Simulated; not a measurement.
# Ba2CaMoO6, PBE: a self-consistent calculation at fixed positions

Program: an electronic-structure code (development build), plane waves with its own PAW datasets. The cell is strained, with displaced atoms. It was generated, and needn't be a real material.

## Input

Lengths are in Å, energies in eV and positions fractional. Keys for the starting density, mixing and convergence are left out.

```yaml
crystal:
  lattice:
    - [0.114521, 4.115568, 4.224327]
    - [4.057644, 0.112035, 4.226813]
    - [4.113088, 4.173498, 0.056591]
  atoms:
    - { symbol: Ba, position: [0.260223, 0.243405, 0.253711] }
    - { symbol: Ba, position: [0.73246, 0.757229, 0.757745] }
    - { symbol: Ca, position: [0.998617, 0.000387, 0.011618] }
    - { symbol: Mo, position: [0.48801, 0.5073, 0.505592] }
    - { symbol: O, position: [0.723283, 0.279257, 0.261045] }
    - { symbol: O, position: [0.26974, 0.731961, 0.267024] }
    - { symbol: O, position: [0.288508, 0.730608, 0.727742] }
    - { symbol: O, position: [0.735052, 0.279414, 0.72106] }
    - { symbol: O, position: [0.263151, 0.275511, 0.737413] }
    - { symbol: O, position: [0.728195, 0.730226, 0.262227] }
kpoints:
  mp_grid: { grid: [4, 4, 4], shift: [0.5, 0.0, 0.5] }
magnetization:
  spin_polarized: false
scf:
  occupations: { method: fermi_dirac }
  lower_state_search: "off"
hamiltonian:
  pseudopotentials: { kind: paw }
  xc: pbe
basis:
  ecutwfc: 420
```

## Result

- Free energy: -22087.8608 eV per cell, -2208.7861 eV per atom (its zero depends on the PAW datasets)
- Energy extrapolated to zero smearing: -22087.8608 eV per cell
- Valence electrons: 80
- k-points at the start of the run: 32
- Spin: not polarised

Electrons near each atom are the smooth valence density's integral over a sphere (radii in Å: Ba 1.40, Ca 1.40, Mo 1.40, O 0.95). The spheres may overlap, only waves up to 11 Å⁻¹ are summed, and the values aren't ionic charges.

| Atom | Electrons |
|---|---|
| Ba 1 | 7.40 |
| Ba 2 | 7.40 |
| Ca 3 | 9.02 |
| Mo 4 | 14.18 |
| O 5 | 5.76 |
| O 6 | 5.78 |
| O 7 | 5.80 |
| O 8 | 5.74 |
| O 9 | 5.73 |
| O 10 | 5.73 |

Long-wave Fourier components of the smooth valence density, as its integral over the cell times exp(-iG·r), in electrons:

| h k l | d, Å | Re | Im |
|---|---|---|---|
| 1 1 1 | 4.848 | -6.13 | -0.45 |
| 0 0 1 | 4.761 | -6.25 | -0.34 |
| 0 1 0 | 4.671 | -7.06 | 0.55 |
| 1 0 0 | 4.667 | -8.41 | -0.59 |
| 1 1 0 | 4.197 | 16.7 | -1.26 |
| 1 0 1 | 4.086 | 16.7 | 0.13 |
| 0 1 1 | 4.025 | 16.7 | -1.09 |
| 2 1 1 | 2.946 | 11.0 | -0.46 |
| 1 1 2 | 2.929 | 10.8 | -1.54 |
| 1 2 1 | 2.925 | 11.1 | -0.69 |
| 0 1 -1 | 2.909 | 10.9 | 0.74 |
| 1 0 -1 | 2.885 | 10.7 | 1.54 |
| 1 -1 0 | 2.809 | 10.5 | 1.33 |
| 2 2 1 | 2.544 | 1.13 | -0.38 |

This state isn't known to be the ground state.
